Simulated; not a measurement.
# Cs2Ni2Cl6, PBE: a self-consistent calculation at fixed positions

Program: an electronic-structure code (development build), plane waves with its own PAW datasets. The cell is a slab in vacuum. It was generated, and needn't be a real material.

## Input

Lengths are in Å, energies in eV and positions fractional. Keys for the starting density, mixing and convergence are left out.

```yaml
crystal:
  lattice:
    - [7.006812, 0.0, 0.0]
    - [0.219628, -5.841058, 0.0]
    - [0.0, 0.0, 17.112934]
  atoms:
    - { symbol: Cs, position: [0.238493, 0.762963, 0.067158] }
    - { symbol: Cs, position: [0.218965, 0.225824, 0.295854] }
    - { symbol: Ni, position: [0.70442, 0.029025, 0.166461] }
    - { symbol: Ni, position: [0.722109, 0.482082, 0.182055] }
    - { symbol: Cl, position: [0.696108, 0.255973, 0.285929] }
    - { symbol: Cl, position: [0.490771, 0.763398, 0.238872] }
    - { symbol: Cl, position: [0.519703, 0.25954, 0.136855] }
    - { symbol: Cl, position: [0.730287, 0.735446, 0.071671] }
    - { symbol: Cl, position: [0.951039, 0.254225, 0.121113] }
    - { symbol: Cl, position: [0.94259, 0.779283, 0.232828] }
kpoints:
  mp_grid: { grid: [3, 3, 1], shift: [0.0, 0.5, 0.0] }
magnetization:
  spin_polarized: false
scf:
  occupations: { method: gaussian, width: 0.1654 }
  lower_state_search: "off"
hamiltonian:
  pseudopotentials: { kind: paw }
  xc: pbe
basis:
  ecutwfc: 420
```

## Result

- Free energy: -29506.8455 eV per cell, -2950.6846 eV per atom (its zero depends on the PAW datasets)
- Energy extrapolated to zero smearing: -29506.7584 eV per cell
- Valence electrons: 96
- k-points at the start of the run: 5
- Spin: not polarised

Electrons near each atom are the smooth valence density's integral over a sphere (radii in Å: Cs 1.40, Ni 1.38, Cl 1.28). The spheres may overlap, only waves up to 11 Å⁻¹ are summed, and the values aren't ionic charges.

| Atom | Electrons |
|---|---|
| Cs 1 | 6.68 |
| Cs 2 | 6.69 |
| Ni 3 | 18.08 |
| Ni 4 | 17.83 |
| Cl 5 | 6.26 |
| Cl 6 | 6.23 |
| Cl 7 | 6.67 |
| Cl 8 | 6.24 |
| Cl 9 | 6.27 |
| Cl 10 | 6.22 |

Long-wave Fourier components of the smooth valence density, as its integral over the cell times exp(-iG·r), in electrons:

| h k l | d, Å | Re | Im |
|---|---|---|---|
| 0 0 1 | 17.113 | 37.0 | -76.8 |
| 0 0 2 | 8.556 | -36.6 | -46.9 |
| 1 0 0 | 7.002 | -9.30 | 35.6 |
| 1 0 1 | 6.480 | 28.3 | 25.3 |
| 1 0 -1 | 6.480 | -34.7 | 8.25 |
| 0 1 0 | 5.841 | 1.64 | -4.73 |
| 0 0 3 | 5.704 | -32.1 | 5.32 |
| 0 1 1 | 5.528 | -6.59 | 3.70 |
| 0 1 -1 | 5.528 | 8.42 | 5.67 |
| 1 0 2 | 5.419 | 35.2 | -14.1 |
| 1 0 -2 | 5.419 | -22.7 | -25.9 |
| 0 1 2 | 4.824 | 1.77 | 8.07 |
| 0 1 -2 | 4.824 | -0.48 | 10.2 |
| 1 1 0 | 4.571 | 4.39 | -0.91 |

This state isn't known to be the ground state.
